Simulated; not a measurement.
# O2Bi2Hg, PBE: a self-consistent calculation at fixed positions

Program: an electronic-structure code (development build), plane waves with its own PAW datasets. The cell is a known structure type with other elements put in, at an estimated volume. It was generated, and needn't be a real material.

## Input

Lengths are in Å, energies in eV and positions fractional. Keys for the starting density, mixing and convergence are left out.

```yaml
crystal:
  lattice:
    - [0.0, 3.815304, 0.0]
    - [3.815304, 0.0, 0.0]
    - [1.907652, 1.907652, -6.554378]
  atoms:
    - { symbol: O, position: [0.138, 0.138, 0.724] }
    - { symbol: O, position: [0.862, 0.862, 0.276] }
    - { symbol: Bi, position: [0.338, 0.338, 0.324] }
    - { symbol: Bi, position: [0.662, 0.662, 0.676] }
    - { symbol: Hg, position: [0.0, 0.0, 0.0] }
kpoints:
  mp_grid: { grid: [5, 5, 3], shift: [0.0, 0.0, 0.0] }
magnetization:
  spin_polarized: false
scf:
  occupations: { method: fermi_dirac }
  lower_state_search: "off"
hamiltonian:
  pseudopotentials: { kind: paw }
  xc: pbe
basis:
  ecutwfc: 420
```

## Result

- Free energy: -39735.2607 eV per cell, -7947.0521 eV per atom (its zero depends on the PAW datasets)
- Energy extrapolated to zero smearing: -39735.2195 eV per cell
- Valence electrons: 62
- k-points at the start of the run: 24
- Spin: not polarised

Electrons near each atom are the smooth valence density's integral over a sphere (radii in Å: O 0.95, Bi 1.40, Hg 1.40). The spheres may overlap, only waves up to 11 Å⁻¹ are summed, and the values aren't ionic charges.

| Atom | Electrons |
|---|---|
| O 1 | 5.71 |
| O 2 | 5.71 |
| Bi 3 | 12.64 |
| Bi 4 | 12.64 |
| Hg 5 | 19.48 |

Long-wave Fourier components of the smooth valence density, as its integral over the cell times exp(-iG·r), in electrons:

| h k l | d, Å | Re | Im |
|---|---|---|---|
| 0 0 1 | 6.554 | 4.56 | 0.00 |
| 0 1 0 | 3.663 | 10.7 | 0.00 |
| 0 1 1 | 3.663 | 10.7 | 0.00 |
| 1 0 0 | 3.663 | 10.7 | 0.00 |
| 1 0 1 | 3.663 | 10.7 | 0.00 |
| 0 0 2 | 3.277 | -5.59 | 0.00 |
| 0 1 2 | 2.874 | 19.4 | 0.00 |
| 0 1 -1 | 2.874 | 19.4 | 0.00 |
| 1 0 2 | 2.874 | 19.4 | 0.00 |
| 1 0 -1 | 2.874 | 19.4 | 0.00 |
| 1 1 1 | 2.698 | 33.5 | 0.00 |
| 1 -1 0 | 2.698 | 33.5 | 0.00 |
| 1 1 0 | 2.495 | 3.54 | 0.00 |
| 1 1 2 | 2.495 | 3.55 | 0.00 |

This state isn't known to be the ground state.
